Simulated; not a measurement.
# La2Pt, r2SCAN: a self-consistent calculation at fixed positions

Program: an electronic-structure code (development build), plane waves with its own PAW datasets. The cell is a known structure type with other elements put in, then strained and with its atoms displaced. It was generated, and needn't be a real material.

## Input

Lengths are in Å, energies in eV and positions fractional. Keys for the starting density, mixing and convergence are left out.

```yaml
crystal:
  lattice:
    - [-0.025069, 3.730591, 0.041985]
    - [3.837447, -0.025069, 0.044991]
    - [1.827125, 1.778979, -6.604549]
  atoms:
    - { symbol: La, position: [0.325539, 0.307398, 0.32694] }
    - { symbol: La, position: [0.686453, 0.739617, 0.667115] }
    - { symbol: Pt, position: [0.056891, 0.035107, 0.005124] }
kpoints:
  mp_grid: { grid: [5, 5, 3], shift: [0.0, 0.5, 0.5] }
magnetization:
  spin_polarized: false
scf:
  occupations: { method: gaussian, width: 0.1643 }
  lower_state_search: "off"
hamiltonian:
  pseudopotentials: { kind: paw }
  xc: r2scan
basis:
  ecutwfc: 500
```

## Result

- Free energy: -25066.9765 eV per cell, -8355.6588 eV per atom (its zero depends on the PAW datasets)
- Energy extrapolated to zero smearing: -25066.9595 eV per cell
- Valence electrons: 40
- k-points at the start of the run: 38
- Spin: not polarised

Electrons near each atom are the smooth valence density's integral over a sphere (radii in Å: La 1.40, Pt 1.40). The spheres may overlap, only waves up to 11 Å⁻¹ are summed, and the values aren't ionic charges.

| Atom | Electrons |
|---|---|
| La 1 | 8.25 |
| La 2 | 8.23 |
| Pt 3 | 16.76 |

Long-wave Fourier components of the smooth valence density, as its integral over the cell times exp(-iG·r), in electrons:

| h k l | d, Å | Re | Im |
|---|---|---|---|
| 0 0 1 | 6.645 | 7.91 | -0.69 |
| 0 1 0 | 3.709 | 10.4 | -2.51 |
| 0 1 1 | 3.663 | 4.51 | -2.19 |
| 1 0 0 | 3.612 | 7.51 | -4.32 |
| 1 0 1 | 3.570 | 5.63 | -4.70 |
| 0 0 2 | 3.323 | 6.95 | -0.98 |
| 0 1 -1 | 2.935 | 17.7 | -3.20 |
| 1 0 -1 | 2.885 | 17.3 | -3.76 |
| 0 1 2 | 2.866 | 16.8 | -3.69 |
| 1 0 2 | 2.822 | 16.3 | -4.20 |
| 1 -1 0 | 2.693 | 15.8 | -0.66 |
| 1 1 1 | 2.656 | 13.4 | -6.44 |
| 1 -1 1 | 2.496 | 5.16 | -1.95 |
| 1 -1 -1 | 2.495 | 7.37 | -1.04 |

This state isn't known to be the ground state.
